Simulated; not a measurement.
# Pd2F4, PBE +U with spin-orbit coupling: a self-consistent calculation at fixed positions

Program: an electronic-structure code (development build), plane waves with its own PAW datasets. The cell is a known structure type with other elements put in, at an estimated volume. It was generated, and needn't be a real material.

## Input

Lengths are in Å, energies in eV and positions fractional. Keys for the starting density, mixing and convergence are left out.

```yaml
crystal:
  lattice:
    - [5.13597054, 0.0, 0.0]
    - [0.0, 5.13597054, 0.0]
    - [0.0, 0.0, 3.37613885]
  atoms:
    - { symbol: Pd, position: [0.0, 0.0, 0.0] }
    - { symbol: Pd, position: [0.5, 0.5, 0.5] }
    - { symbol: F, position: [0.304, 0.304, 0.0] }
    - { symbol: F, position: [0.696, 0.696, 0.0] }
    - { symbol: F, position: [0.804, 0.196, 0.5] }
    - { symbol: F, position: [0.196, 0.804, 0.5] }
kpoints:
  mp_grid: { grid: [4, 4, 5], shift: [0.5, 0.5, 0.5] }
magnetization:
  noncollinear: true
  spin_orbit: true
scf:
  occupations: { method: fermi_dirac, width: 0.0145 }
hamiltonian:
  pseudopotentials: { kind: paw_fr }
  xc: pbe
  hubbard:
    projectors: all-electron-ortho-atomic
    sites: [{ species: Pd, l: d, u_eff: 1.11 }]
basis:
  ecutwfc: 420
```

## Result

- Free energy: -17177.5172 eV per cell, -2862.9195 eV per atom (its zero depends on the PAW datasets)
- Energy extrapolated to zero smearing: -17177.5147 eV per cell
- Valence electrons: 64
- k-points at the start of the run: 9
- Spin: spinor wavefunctions, with every site's spin moment under 0.01 μB

Electrons near each atom are the smooth valence density's integral over a sphere (radii in Å: Pd 1.40, F 0.96). The spheres may overlap, only waves up to 11 Å⁻¹ are summed, and the values aren't ionic charges.

| Atom | Electrons |
|---|---|
| Pd 1 | 16.91 |
| Pd 2 | 16.91 |
| F 3 | 6.62 |
| F 4 | 6.62 |
| F 5 | 6.62 |
| F 6 | 6.62 |

Eigenvalues of the Hubbard occupation matrices (spin and orbital together):

- Pd 1 4d: 0.65 0.65 0.68 0.68 0.98 0.98 0.99 0.99 0.99 0.99
- Pd 2 4d: 0.65 0.65 0.68 0.68 0.98 0.98 0.99 0.99 0.99 0.99

Long-wave Fourier components of the smooth valence density, as its integral over the cell times exp(-iG·r), in electrons:

| h k l | d, Å | Re | Im |
|---|---|---|---|
| 1 1 0 | 3.632 | 28.6 | 0.00 |
| 1 -1 0 | 3.632 | 28.6 | 0.00 |
| 0 1 1 | 2.821 | 15.0 | 0.00 |
| 0 1 -1 | 2.821 | 15.0 | 0.00 |
| 1 0 1 | 2.821 | 15.0 | 0.00 |
| 1 0 -1 | 2.821 | 15.0 | 0.00 |
| 0 2 0 | 2.568 | 4.92 | 0.00 |
| 2 0 0 | 2.568 | 4.92 | 0.00 |
| 1 1 1 | 2.473 | -17.1 | 0.00 |
| 1 1 -1 | 2.473 | -17.1 | 0.00 |
| 1 -1 1 | 2.473 | 17.1 | 0.00 |
| 1 -1 -1 | 2.473 | 17.1 | 0.00 |
| 1 2 0 | 2.297 | 10.7 | 0.00 |
| 1 -2 0 | 2.297 | -10.7 | 0.00 |

A later search on this cell and these settings reached a state 126 meV per atom lower, so the state above isn't the ground state.
